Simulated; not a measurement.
# Rb4Sn2Na2O8, r2SCAN: a self-consistent calculation at fixed positions

Program: an electronic-structure code (development build), plane waves with its own PAW datasets. The cell is a known structure type with other elements put in, at an estimated volume. It was generated, and needn't be a real material.

## Input

Lengths are in Å, energies in eV and positions fractional. Keys for the starting density, mixing and convergence are left out.

```yaml
crystal:
  lattice:
    - [6.131873, 0.0, 0.0]
    - [0.0, 6.208992, 0.0]
    - [-0.319651, 0.0, 8.245646]
  atoms:
    - { symbol: Rb, position: [0.29985, 0.25, 0.50484] }
    - { symbol: Rb, position: [0.70015, 0.75, 0.49516] }
    - { symbol: Rb, position: [0.85438, 0.25, 0.82005] }
    - { symbol: Rb, position: [0.14562, 0.75, 0.17995] }
    - { symbol: Sn, position: [0.78706, 0.25, 0.25549] }
    - { symbol: Sn, position: [0.21294, 0.75, 0.74451] }
    - { symbol: Na, position: [0.3668, 0.25, 0.0259] }
    - { symbol: Na, position: [0.6332, 0.75, 0.9741] }
    - { symbol: O, position: [0.7983, 0.25, 0.4681] }
    - { symbol: O, position: [0.2017, 0.75, 0.5319] }
    - { symbol: O, position: [0.0524, 0.25, 0.1793] }
    - { symbol: O, position: [0.9476, 0.75, 0.8207] }
    - { symbol: O, position: [0.6402, 0.0223, 0.1813] }
    - { symbol: O, position: [0.3598, 0.5223, 0.8187] }
    - { symbol: O, position: [0.3598, 0.9777, 0.8187] }
    - { symbol: O, position: [0.6402, 0.4777, 0.1813] }
kpoints:
  mp_grid: { grid: [3, 3, 3], shift: [0.0, 0.5, 0.5] }
magnetization:
  spin_polarized: false
scf:
  occupations: { method: fermi_dirac, width: 0.0251 }
  lower_state_search: "off"
hamiltonian:
  pseudopotentials: { kind: paw }
  xc: r2scan
basis:
  ecutwfc: 500
```

## Result

- Free energy: -32712.0054 eV per cell, -2044.5003 eV per atom (its zero depends on the PAW datasets)
- Energy extrapolated to zero smearing: -32711.9673 eV per cell
- Valence electrons: 130
- k-points at the start of the run: 10
- Spin: not polarised

Electrons near each atom are the smooth valence density's integral over a sphere (radii in Å: Rb 1.40, Sn 1.40, Na 1.40, O 0.95). The spheres may overlap, only waves up to 11 Å⁻¹ are summed, and the values aren't ionic charges.

| Atom | Electrons |
|---|---|
| Rb 1 | 7.46 |
| Rb 2 | 7.46 |
| Rb 3 | 7.45 |
| Rb 4 | 7.45 |
| Sn 5 | 14.54 |
| Sn 6 | 14.54 |
| Na 7 | 8.34 |
| Na 8 | 8.34 |
| O 9 | 5.77 |
| O 10 | 5.77 |
| O 11 | 5.77 |
| O 12 | 5.77 |
| O 13 | 5.75 |
| O 14 | 5.75 |
| O 15 | 5.75 |
| O 16 | 5.75 |

Long-wave Fourier components of the smooth valence density, as its integral over the cell times exp(-iG·r), in electrons:

| h k l | d, Å | Re | Im |
|---|---|---|---|
| 0 0 1 | 8.246 | 10.2 | 0.00 |
| 1 0 0 | 6.127 | -1.48 | 0.00 |
| 1 0 -1 | 5.012 | -32.8 | 0.00 |
| 0 1 1 | 4.960 | -27.4 | 0.00 |
| 0 1 -1 | 4.960 | 27.4 | 0.00 |
| 1 0 1 | 4.829 | 16.9 | 0.00 |
| 1 1 0 | 4.361 | 15.9 | 0.00 |
| 1 -1 0 | 4.361 | -15.9 | 0.00 |
| 0 0 2 | 4.123 | -12.3 | 0.00 |
| 1 1 -1 | 3.900 | -2.77 | 0.00 |
| 1 -1 -1 | 3.900 | 2.77 | 0.00 |
| 1 1 1 | 3.812 | -12.7 | 0.00 |
| 1 -1 1 | 3.812 | 12.7 | 0.00 |
| 1 0 -2 | 3.484 | -9.19 | 0.00 |

This state isn't known to be the ground state.
